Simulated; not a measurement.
# Yb4In2Ge4, a composed functional: a self-consistent calculation at fixed positions

Program: an electronic-structure code (development build), plane waves with its own PAW datasets. The cell is a known structure type with other elements put in, then strained and with its atoms displaced. It was generated, and needn't be a real material.

## Input

Lengths are in Å, energies in eV and positions fractional. Keys for the starting density, mixing and convergence are left out.

```yaml
crystal:
  lattice:
    - [7.002851, -0.004981, -0.360851]
    - [-0.004981, 7.214717, 0.142052]
    - [-0.206883, 0.081441, 4.123907]
  atoms:
    - { symbol: Yb, position: [0.203114, 0.672557, 0.506702] }
    - { symbol: Yb, position: [0.318013, 0.179362, 0.496197] }
    - { symbol: Yb, position: [0.830976, 0.309886, 0.546398] }
    - { symbol: Yb, position: [0.670461, 0.820175, 0.51337] }
    - { symbol: In, position: [0.014472, 0.992481, 0.995012] }
    - { symbol: In, position: [0.501504, 0.48406, 0.978853] }
    - { symbol: Ge, position: [0.382821, 0.857656, 0.037354] }
    - { symbol: Ge, position: [0.111427, 0.38552, 0.994947] }
    - { symbol: Ge, position: [0.65207, 0.133664, 0.018188] }
    - { symbol: Ge, position: [0.885607, 0.62655, 0.022939] }
kpoints:
  mp_grid: { grid: [3, 3, 5], shift: [0.0, 0.5, 0.0] }
magnetization:
  spin_polarized: false
scf:
  occupations: { method: gaussian, width: 0.0105 }
  lower_state_search: "off"
hamiltonian:
  pseudopotentials: { kind: paw }
  xc: { exchange: { pbe: 0.76, rpw86: 0.24 }, correlation: vwn5 }
basis:
  ecutwfc: 420
```

## Result

- Free energy: -84264.0478 eV per cell, -8426.4048 eV per atom (its zero depends on the PAW datasets)
- Energy extrapolated to zero smearing: -84264.0476 eV per cell
- Valence electrons: 178
- k-points at the start of the run: 23
- Spin: not polarised

Electrons near each atom are the smooth valence density's integral over a sphere (radii in Å: Yb 1.40, In 1.40, Ge 1.40). The spheres may overlap, only waves up to 11 Å⁻¹ are summed, and the values aren't ionic charges.

| Atom | Electrons |
|---|---|
| Yb 1 | 22.24 |
| Yb 2 | 22.18 |
| Yb 3 | 22.31 |
| Yb 4 | 22.21 |
| In 5 | 11.62 |
| In 6 | 11.62 |
| Ge 7 | 13.26 |
| Ge 8 | 13.33 |
| Ge 9 | 13.22 |
| Ge 10 | 13.24 |

Long-wave Fourier components of the smooth valence density, as its integral over the cell times exp(-iG·r), in electrons:

| h k l | d, Å | Re | Im |
|---|---|---|---|
| 0 1 0 | 7.210 | -1.56 | -0.43 |
| 1 0 0 | 6.976 | -0.03 | -1.42 |
| 1 1 0 | 5.018 | -13.3 | -2.08 |
| 1 -1 0 | 5.010 | -20.9 | 8.15 |
| 0 0 1 | 4.105 | -12.3 | 3.88 |
| 1 0 -1 | 3.706 | 9.97 | 0.90 |
| 0 1 1 | 3.630 | 2.50 | -3.85 |
| 0 2 0 | 3.605 | -31.4 | -0.35 |
| 0 1 -1 | 3.509 | -7.20 | 4.63 |
| 2 0 0 | 3.488 | -27.9 | 2.62 |
| 1 0 1 | 3.391 | -0.20 | 6.70 |
| 1 -1 -1 | 3.344 | 9.83 | -5.37 |
| 1 1 -1 | 3.251 | 8.23 | -1.86 |
| 1 2 0 | 3.205 | -15.1 | -4.07 |

This state isn't known to be the ground state.
